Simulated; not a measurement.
# SnMn3N, r2SCAN: a self-consistent calculation at fixed positions

Program: an electronic-structure code (development build), plane waves with its own PAW datasets. The cell is strained, with displaced atoms. It was generated, and needn't be a real material.

## Input

Lengths are in Å, energies in eV and positions fractional. Keys for the starting density, mixing and convergence are left out.

```yaml
crystal:
  lattice:
    - [3.872802, -0.063659, 0.097304]
    - [-0.063659, 3.974124, 0.026407]
    - [0.097304, 0.026407, 3.947664]
  atoms:
    - { symbol: Sn, position: [0.967648, 0.034731, 0.029698] }
    - { symbol: Mn, position: [0.956578, 0.515102, 0.464267] }
    - { symbol: Mn, position: [0.480742, 0.019199, 0.496303] }
    - { symbol: Mn, position: [0.469809, 0.488719, 0.00689] }
    - { symbol: "N", position: [0.470326, 0.50346, 0.507766] }
kpoints:
  mp_grid: { grid: [5, 5, 5], shift: [0.0, 0.0, 0.5] }
magnetization:
  spin_polarized: false
scf:
  occupations: { method: fermi_dirac }
  lower_state_search: "off"
hamiltonian:
  pseudopotentials: { kind: paw }
  xc: r2scan
basis:
  ecutwfc: 500
```

## Result

- Free energy: -18133.9887 eV per cell, -3626.7977 eV per atom (its zero depends on the PAW datasets)
- Energy extrapolated to zero smearing: -18133.8670 eV per cell
- Valence electrons: 64
- k-points at the start of the run: 63
- Spin: not polarised

Electrons near each atom are the smooth valence density's integral over a sphere (radii in Å: Sn 1.40, Mn 1.40, N 1.02). The spheres may overlap, only waves up to 11 Å⁻¹ are summed, and the values aren't ionic charges.

| Atom | Electrons |
|---|---|
| Sn 1 | 12.54 |
| Mn 2 | 15.18 |
| Mn 3 | 15.04 |
| Mn 4 | 15.07 |
| N 5 | 5.15 |

Long-wave Fourier components of the smooth valence density, as its integral over the cell times exp(-iG·r), in electrons:

| h k l | d, Å | Re | Im |
|---|---|---|---|
| 0 1 0 | 3.972 | -6.17 | -3.28 |
| 0 0 1 | 3.944 | -5.80 | -5.18 |
| 1 0 0 | 3.868 | -6.18 | 0.83 |
| 1 0 1 | 2.833 | 2.02 | -4.32 |
| 0 1 1 | 2.819 | 0.11 | -1.26 |
| 1 -1 0 | 2.818 | 0.94 | -1.06 |
| 0 1 -1 | 2.779 | 0.40 | -3.01 |
| 1 1 0 | 2.727 | 0.46 | 1.20 |
| 1 0 -1 | 2.695 | 0.23 | 1.74 |
| 1 -1 1 | 2.322 | 27.6 | 8.79 |
| 1 1 1 | 2.292 | 28.2 | 3.86 |
| 1 -1 -1 | 2.265 | 27.4 | 7.21 |
| 1 1 -1 | 2.197 | 27.6 | 2.36 |
| 0 2 0 | 1.986 | 28.6 | -4.43 |

This state isn't known to be the ground state.
